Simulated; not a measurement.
# GeAg2S4Ba, a composed functional: a self-consistent calculation at fixed positions

Program: an electronic-structure code (development build), plane waves with its own PAW datasets. The cell is strained, with displaced atoms. It was generated, and needn't be a real material.

## Input

Lengths are in Å, energies in eV and positions fractional. Keys for the starting density, mixing and convergence are left out.

```yaml
crystal:
  lattice:
    - [-3.380065, 3.447662, 4.032735]
    - [3.421504, -3.408151, 4.034377]
    - [3.357823, 3.385909, -3.999083]
  atoms:
    - { symbol: Ge, position: [0.50292, 0.478474, 0.98787] }
    - { symbol: Ag, position: [0.761068, 0.238872, 0.479361] }
    - { symbol: Ag, position: [0.269704, 0.760152, 0.489903] }
    - { symbol: S, position: [0.530145, 0.547978, 0.39223] }
    - { symbol: S, position: [0.453546, 0.87926, 0.032046] }
    - { symbol: S, position: [0.167179, 0.147935, 0.638086] }
    - { symbol: S, position: [0.86083, 0.506449, 0.017206] }
    - { symbol: Ba, position: [0.991167, 0.972389, 0.004098] }
kpoints:
  mp_grid: { grid: [4, 4, 4], shift: [0.5, 0.5, 0.5] }
magnetization:
  spin_polarized: false
scf:
  occupations: { method: fermi_dirac, width: 0.0645 }
  lower_state_search: "off"
hamiltonian:
  pseudopotentials: { kind: paw }
  xc: { exchange: r2scan, correlation: pbesol }
basis:
  ecutwfc: 500
```

## Result

- Free energy: -29149.1091 eV per cell, -3643.6386 eV per atom (its zero depends on the PAW datasets)
- Energy extrapolated to zero smearing: -29149.1091 eV per cell
- Valence electrons: 86
- k-points at the start of the run: 32
- Spin: not polarised

Electrons near each atom are the smooth valence density's integral over a sphere (radii in Å: Ge 1.40, Ag 1.40, S 1.32, Ba 1.40). The spheres may overlap, only waves up to 11 Å⁻¹ are summed, and the values aren't ionic charges.

| Atom | Electrons |
|---|---|
| Ge 1 | 13.26 |
| Ag 2 | 18.04 |
| Ag 3 | 18.08 |
| S 4 | 5.44 |
| S 5 | 5.41 |
| S 6 | 5.53 |
| S 7 | 5.51 |
| Ba 8 | 7.37 |

Long-wave Fourier components of the smooth valence density, as the integral over the cell of the density times exp(-iG·r), in electrons:

| h k l | d, Å | Re | Im |
|---|---|---|---|
| 1 0 0 | 5.239 | -10.0 | -0.26 |
| 0 1 0 | 5.216 | -6.03 | 0.64 |
| 0 1 -1 | 5.189 | -10.5 | 0.65 |
| 1 0 -1 | 5.163 | -8.56 | 0.61 |
| 1 -1 0 | 4.829 | -12.0 | -0.89 |
| 0 0 1 | 4.797 | -11.6 | -3.14 |
| 1 1 -1 | 4.033 | -20.0 | 7.61 |
| 1 -1 1 | 3.417 | 33.0 | -1.42 |
| 1 -1 -1 | 3.389 | 31.0 | -10.4 |
| 1 1 0 | 3.109 | 36.9 | -8.97 |
| 0 2 -1 | 3.096 | 38.6 | 8.78 |
| 2 0 -1 | 3.095 | 36.8 | 1.78 |
| 1 1 -2 | 3.066 | 37.9 | -15.1 |
| 2 -1 0 | 2.864 | -4.84 | -3.50 |

This state isn't known to be the ground state.
